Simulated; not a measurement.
# RbBr3, a composed functional with spin-orbit coupling: a self-consistent calculation at fixed positions

Program: an electronic-structure code (development build), plane waves with its own PAW datasets. The cell is a known structure type with other elements put in, at an estimated volume. It was generated, and needn't be a real material.

## Input

Lengths are in Å, energies in eV and positions fractional. Keys for the starting density, mixing and convergence are left out.

```yaml
crystal:
  lattice:
    - [5.447779, 0.0, 0.0]
    - [0.0, 5.447779, 0.0]
    - [0.0, 0.0, 5.447779]
  atoms:
    - { symbol: Rb, position: [0.0, 0.0, 0.0] }
    - { symbol: Br, position: [0.0, 0.5, 0.5] }
    - { symbol: Br, position: [0.5, 0.0, 0.5] }
    - { symbol: Br, position: [0.5, 0.5, 0.0] }
kpoints:
  mp_grid: { grid: [2, 2, 2], shift: [0, 0, 0] }
magnetization:
  noncollinear: true
  spin_orbit: true
scf:
  occupations: { method: fermi_dirac }
hamiltonian:
  pseudopotentials: { kind: paw_fr }
  xc:
    exchange: pbe
    correlation: pbe
    exx: { coeff: 0.245, omega: 0.289 }
basis:
  ecutwfc: 420
```

## Result

The hybrid ran on the mesh above. Its free energy and density were then corrected to a 4×4×4 mesh, by adding the change that a PBE run showed between the two meshes.

- Free energy: -11623.2308 eV per cell, -2905.8077 eV per atom (its zero depends on the PAW datasets)
- Valence electrons: 30
- k-points at the start of the run: 4
- Spin: spinor wavefunctions, with every site's spin moment under 0.01 μB

Electrons near each atom are the smooth valence density's integral over a sphere (radii in Å: Rb 1.40, Br 1.40). The spheres may overlap, only waves up to 11 Å⁻¹ are summed, and the values aren't ionic charges.

| Atom | Electrons |
|---|---|
| Rb 1 | 7.43 |
| Br 2 | 5.83 |
| Br 3 | 5.83 |
| Br 4 | 5.83 |

Long-wave Fourier components of the smooth valence density, as its integral over the cell times exp(-iG·r), in electrons:

| h k l | d, Å | Re | Im |
|---|---|---|---|
| 0 0 1 | 5.448 | 1.36 | 0.00 |
| 0 1 0 | 5.448 | 1.36 | 0.00 |
| 1 0 0 | 5.448 | 1.36 | 0.00 |
| 0 1 1 | 3.852 | 1.28 | 0.00 |
| 0 1 -1 | 3.852 | 1.28 | 0.00 |
| 1 0 1 | 3.852 | 1.28 | 0.00 |
| 1 0 -1 | 3.852 | 1.28 | 0.00 |
| 1 1 0 | 3.852 | 1.28 | 0.00 |
| 1 -1 0 | 3.852 | 1.28 | 0.00 |
| 1 1 1 | 3.145 | 13.6 | 0.00 |
| 1 1 -1 | 3.145 | 13.6 | 0.00 |
| 1 -1 1 | 3.145 | 13.6 | 0.00 |
| 1 -1 -1 | 3.145 | 13.6 | 0.00 |
| 0 0 2 | 2.724 | 10.5 | 0.00 |

A later search on this cell and these settings reached a state 75 meV per atom lower, so the state above isn't the ground state.
